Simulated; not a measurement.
# Fe4N, a composed functional: a self-consistent calculation at fixed positions

Program: an electronic-structure code (development build), plane waves with its own PAW datasets. The cell matches entry 9004225 of the Crystallography Open Database, at 1.037 times its volume per atom.

## Input

Lengths are in Å, energies in eV and positions fractional. Keys for the starting density, mixing and convergence are left out.

```yaml
crystal:
  lattice:
    - [3.835994, 0.0, 0.0]
    - [0.0, 3.835994, 0.0]
    - [0.0, 0.0, 3.835994]
  atoms:
    - { symbol: Fe, position: [0.265, 0.265, 0.265] }
    - { symbol: Fe, position: [0.265, 0.735, 0.735] }
    - { symbol: Fe, position: [0.735, 0.735, 0.265] }
    - { symbol: Fe, position: [0.735, 0.265, 0.735] }
    - { symbol: "N", position: [0.0, 0.0, 0.0] }
kpoints:
  mp_grid: { grid: [3, 3, 3], shift: [0, 0, 0] }
magnetization:
  spin_polarized: false
scf:
  occupations: { method: fermi_dirac }
hamiltonian:
  pseudopotentials: { kind: paw }
  xc: { preset: r2scan0, exx: 0.337 }
basis:
  ecutwfc: 500
```

## Result

The hybrid ran on the mesh above. Its free energy and density were then corrected to a 5×5×5 mesh, by adding the change that an r2SCAN run showed between the two meshes.

- Free energy: -18304.3100 eV per cell, -3660.8620 eV per atom (its zero depends on the PAW datasets)
- Valence electrons: 69
- k-points at the start of the run: 4
- Spin: not polarised

Electrons near each atom are the smooth valence density's integral over a sphere (radii in Å: Fe 1.40, N 1.02). The spheres may overlap, only waves up to 11 Å⁻¹ are summed, and the values aren't ionic charges.

| Atom | Electrons |
|---|---|
| Fe 1 | 16.19 |
| Fe 2 | 16.19 |
| Fe 3 | 16.19 |
| Fe 4 | 16.19 |
| N 5 | 5.37 |

Long-wave Fourier components of the smooth valence density, as the integral over the cell of the density times exp(-iG·r), in electrons:

| h k l | d, Å | Re | Im |
|---|---|---|---|
| 0 0 1 | 3.836 | -1.00 | 0.00 |
| 0 1 0 | 3.836 | -1.00 | 0.00 |
| 1 0 0 | 3.836 | -1.00 | 0.00 |
| 0 1 1 | 2.712 | 3.46 | 0.00 |
| 0 1 -1 | 2.712 | 3.46 | 0.00 |
| 1 0 1 | 2.712 | 3.46 | 0.00 |
| 1 0 -1 | 2.712 | 3.46 | 0.00 |
| 1 1 0 | 2.712 | 3.46 | 0.00 |
| 1 -1 0 | 2.712 | 3.46 | 0.00 |
| 1 1 1 | 2.215 | 2.44 | 36.1 |
| 1 1 -1 | 2.215 | 2.44 | -36.1 |
| 1 -1 1 | 2.215 | 2.44 | -36.1 |
| 1 -1 -1 | 2.215 | 2.44 | 36.1 |
| 0 0 2 | 1.918 | -29.6 | 0.00 |

This state isn't known to be the ground state. Spin polarisation was switched off, and a magnetic state may lie much lower.
